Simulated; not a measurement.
# LuC2Li3N, r2SCAN: a self-consistent calculation at fixed positions

Program: an electronic-structure code (development build), plane waves with its own PAW datasets. The cell is a stack of two films. It was generated, and needn't be a real material.

## Input

Lengths are in Å, energies in eV and positions fractional. Keys for the starting density, mixing and convergence are left out.

```yaml
crystal:
  lattice:
    - [3.456033, -0.003381, 0.010786]
    - [-0.003279, 3.354134, -0.001064]
    - [0.028693, -0.00292, 9.147658]
  atoms:
    - { symbol: Lu, position: [0.370393, 0.002233, 0.203886] }
    - { symbol: C, position: [0.87844, 0.410617, 0.334137] }
    - { symbol: C, position: [0.880178, 0.374534, 0.061245] }
    - { symbol: Li, position: [0.14386, 0.576069, 0.719548] }
    - { symbol: Li, position: [0.594132, 0.090171, 0.8559] }
    - { symbol: Li, position: [0.514793, 0.146526, 0.532011] }
    - { symbol: "N", position: [0.622408, 0.674541, 0.697171] }
kpoints:
  mp_grid: { grid: [5, 5, 2], shift: [0.0, 0.5, 0.0] }
magnetization:
  spin_polarized: false
scf:
  occupations: { method: fermi_dirac, width: 0.0836 }
  lower_state_search: "off"
hamiltonian:
  pseudopotentials: { kind: paw }
  xc: r2scan
basis:
  ecutwfc: 500
```

## Result

- Free energy: -16241.8435 eV per cell, -2320.2634 eV per atom (its zero depends on the PAW datasets)
- Energy extrapolated to zero smearing: -16241.7889 eV per cell
- Valence electrons: 47
- k-points at the start of the run: 26
- Spin: not polarised

Electrons near each atom are the smooth valence density's integral over a sphere (radii in Å: Lu 1.40, C 1.06, Li 1.40, N 1.02). The spheres may overlap, only waves up to 11 Å⁻¹ are summed, and the values aren't ionic charges.

| Atom | Electrons |
|---|---|
| Lu 1 | 22.83 |
| C 2 | 3.29 |
| C 3 | 3.26 |
| Li 4 | 4.05 |
| Li 5 | 2.82 |
| Li 6 | 2.62 |
| N 7 | 4.65 |

Long-wave Fourier components of the smooth valence density, as its integral over the cell times exp(-iG·r), in electrons:

| h k l | d, Å | Re | Im |
|---|---|---|---|
| 0 0 1 | 9.148 | 5.24 | -17.3 |
| 0 0 2 | 4.574 | -20.7 | -13.1 |
| 1 0 0 | 3.456 | -14.0 | -7.23 |
| 0 1 0 | 3.354 | 13.4 | -1.67 |
| 1 0 1 | 3.240 | -13.4 | 3.42 |
| 1 0 -1 | 3.226 | 11.0 | -9.56 |
| 0 1 -1 | 3.150 | 10.3 | 14.8 |
| 0 1 1 | 3.148 | 0.20 | -17.7 |
| 0 0 3 | 3.049 | -9.05 | 7.29 |
| 1 0 2 | 2.766 | 2.41 | 16.4 |
| 1 0 -2 | 2.749 | 16.1 | 3.11 |
| 0 1 -2 | 2.706 | -12.7 | 2.52 |
| 0 1 2 | 2.704 | -8.30 | -11.3 |
| 1 -1 0 | 2.409 | -14.9 | -10.7 |

This state isn't known to be the ground state.
